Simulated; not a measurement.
# Pd3LuB, a composed functional: a self-consistent calculation at fixed positions

Program: an electronic-structure code (development build), plane waves with its own PAW datasets. The cell is strained, with displaced atoms. It was generated, and needn't be a real material.

## Input

Lengths are in Å, energies in eV and positions fractional. Keys for the starting density, mixing and convergence are left out.

```yaml
crystal:
  lattice:
    - [4.071018, 0.018922, -0.049202]
    - [0.018922, 4.082456, -0.042569]
    - [-0.049202, -0.042569, 4.108433]
  atoms:
    - { symbol: Pd, position: [0.031388, 0.490056, 0.523079] }
    - { symbol: Pd, position: [0.50928, 0.011011, 0.477514] }
    - { symbol: Pd, position: [0.516068, 0.482207, 0.024448] }
    - { symbol: Lu, position: [0.992839, 0.014912, 0.975593] }
    - { symbol: B, position: [0.486265, 0.496247, 0.464957] }
kpoints:
  mp_grid: { grid: [3, 3, 3], shift: [0, 0, 0] }
magnetization:
  spin_polarized: false
scf:
  occupations: { method: fermi_dirac }
hamiltonian:
  pseudopotentials: { kind: paw }
  xc: { exchange: pbesol, correlation: pbesol, exx: { coeff: 0.24 } }
basis:
  ecutwfc: 420
```

## Result

The hybrid ran on the mesh above. Its free energy and density were then corrected to a 5×5×5 mesh, by adding the change that a PBEsol run showed between the two meshes.

- Free energy: -35576.7919 eV per cell, -7115.3584 eV per atom (its zero depends on the PAW datasets)
- Valence electrons: 82
- k-points at the start of the run: 14
- Spin: not polarised

Electrons near each atom are the smooth valence density's integral over a sphere (radii in Å: Pd 1.40, Lu 1.40, B 1.15). The spheres may overlap, only waves up to 11 Å⁻¹ are summed, and the values aren't ionic charges.

| Atom | Electrons |
|---|---|
| Pd 1 | 17.88 |
| Pd 2 | 17.85 |
| Pd 3 | 17.91 |
| Lu 4 | 22.98 |
| B 5 | 3.89 |

Long-wave Fourier components of the smooth valence density, as its integral over the cell times exp(-iG·r), in electrons:

| h k l | d, Å | Re | Im |
|---|---|---|---|
| 0 0 1 | 4.107 | 3.78 | 0.49 |
| 0 1 0 | 4.082 | 3.86 | -5.36 |
| 1 0 0 | 4.070 | 3.67 | 0.19 |
| 1 0 -1 | 2.926 | 6.43 | -4.30 |
| 0 1 -1 | 2.925 | 6.60 | -2.68 |
| 1 1 0 | 2.895 | 6.86 | 2.45 |
| 1 -1 0 | 2.869 | 6.62 | 2.82 |
| 0 1 1 | 2.866 | 6.60 | 0.05 |
| 1 0 1 | 2.857 | 7.27 | 11.3 |
| 1 1 -1 | 2.402 | 41.3 | -3.73 |
| 1 -1 -1 | 2.355 | 41.1 | -2.85 |
| 1 -1 1 | 2.349 | 39.1 | -1.64 |
| 1 1 1 | 2.332 | 40.4 | -2.53 |
| 0 0 2 | 2.053 | 34.8 | 1.75 |

This state isn't known to be the ground state.
